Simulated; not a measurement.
# F4Re8, PBE with spin-orbit coupling: a self-consistent calculation at fixed positions

Program: an electronic-structure code (development build), plane waves with its own PAW datasets. The cell is a known structure type with other elements put in, at an estimated volume. It was generated, and needn't be a real material.

## Input

Lengths are in Å, energies in eV and positions fractional. Keys for the starting density, mixing and convergence are left out.

```yaml
crystal:
  lattice:
    - [9.654164, 0.0, 0.0]
    - [0.0, 5.327098, 0.0]
    - [0.0, 0.0, 2.826055]
  atoms:
    - { symbol: F, position: [0.11, 0.395, 0.25] }
    - { symbol: F, position: [0.89, 0.605, 0.75] }
    - { symbol: F, position: [0.61, 0.105, 0.75] }
    - { symbol: F, position: [0.39, 0.895, 0.25] }
    - { symbol: Re, position: [0.0655, 0.8295, 0.25] }
    - { symbol: Re, position: [0.9345, 0.1705, 0.75] }
    - { symbol: Re, position: [0.5655, 0.6705, 0.75] }
    - { symbol: Re, position: [0.4345, 0.3295, 0.25] }
    - { symbol: Re, position: [0.715, 0.352, 0.25] }
    - { symbol: Re, position: [0.285, 0.648, 0.75] }
    - { symbol: Re, position: [0.215, 0.148, 0.75] }
    - { symbol: Re, position: [0.785, 0.852, 0.25] }
kpoints:
  mp_grid: { grid: [2, 4, 6], shift: [0.5, 0.0, 0.5] }
magnetization:
  noncollinear: true
  spin_orbit: true
scf:
  occupations: { method: fermi_dirac, width: 0.0799 }
hamiltonian:
  pseudopotentials: { kind: paw_fr }
  xc: pbe
basis:
  ecutwfc: 420
```

## Result

- Free energy: -90377.4631 eV per cell, -7531.4553 eV per atom (its zero depends on the PAW datasets)
- Energy extrapolated to zero smearing: -90377.3721 eV per cell
- Valence electrons: 148
- k-points at the start of the run: 9
- Spin: spinor wavefunctions, with every site's spin moment under 0.01 μB

Electrons near each atom are the smooth valence density's integral over a sphere (radii in Å: F 0.96, Re 1.40). The spheres may overlap, only waves up to 11 Å⁻¹ are summed, and the values aren't ionic charges.

| Atom | Electrons |
|---|---|
| F 1 | 6.75 |
| F 2 | 6.75 |
| F 3 | 6.75 |
| F 4 | 6.75 |
| Re 5 | 13.98 |
| Re 6 | 13.98 |
| Re 7 | 13.98 |
| Re 8 | 13.98 |
| Re 9 | 13.97 |
| Re 10 | 13.97 |
| Re 11 | 13.97 |
| Re 12 | 13.97 |

Long-wave Fourier components of the smooth valence density, as its integral over the cell times exp(-iG·r), in electrons:

| h k l | d, Å | Re | Im |
|---|---|---|---|
| 2 0 0 | 4.827 | -5.88 | 0.00 |
| 1 1 0 | 4.664 | 11.4 | 0.00 |
| 1 -1 0 | 4.664 | 11.4 | 0.00 |
| 2 1 0 | 3.577 | -1.84 | 0.00 |
| 2 -1 0 | 3.577 | 1.84 | 0.00 |
| 3 1 0 | 2.755 | 1.40 | 0.00 |
| 3 -1 0 | 2.755 | 1.40 | 0.00 |
| 1 0 1 | 2.712 | 4.05 | 0.00 |
| 1 0 -1 | 2.712 | -4.05 | 0.00 |
| 0 2 0 | 2.663 | -18.1 | 0.00 |
| 1 2 0 | 2.568 | -4.17 | 0.00 |
| 1 -2 0 | 2.568 | 4.17 | 0.00 |
| 1 1 1 | 2.417 | 15.5 | 0.00 |
| 1 1 -1 | 2.417 | -15.5 | 0.00 |

This state isn't known to be the ground state.
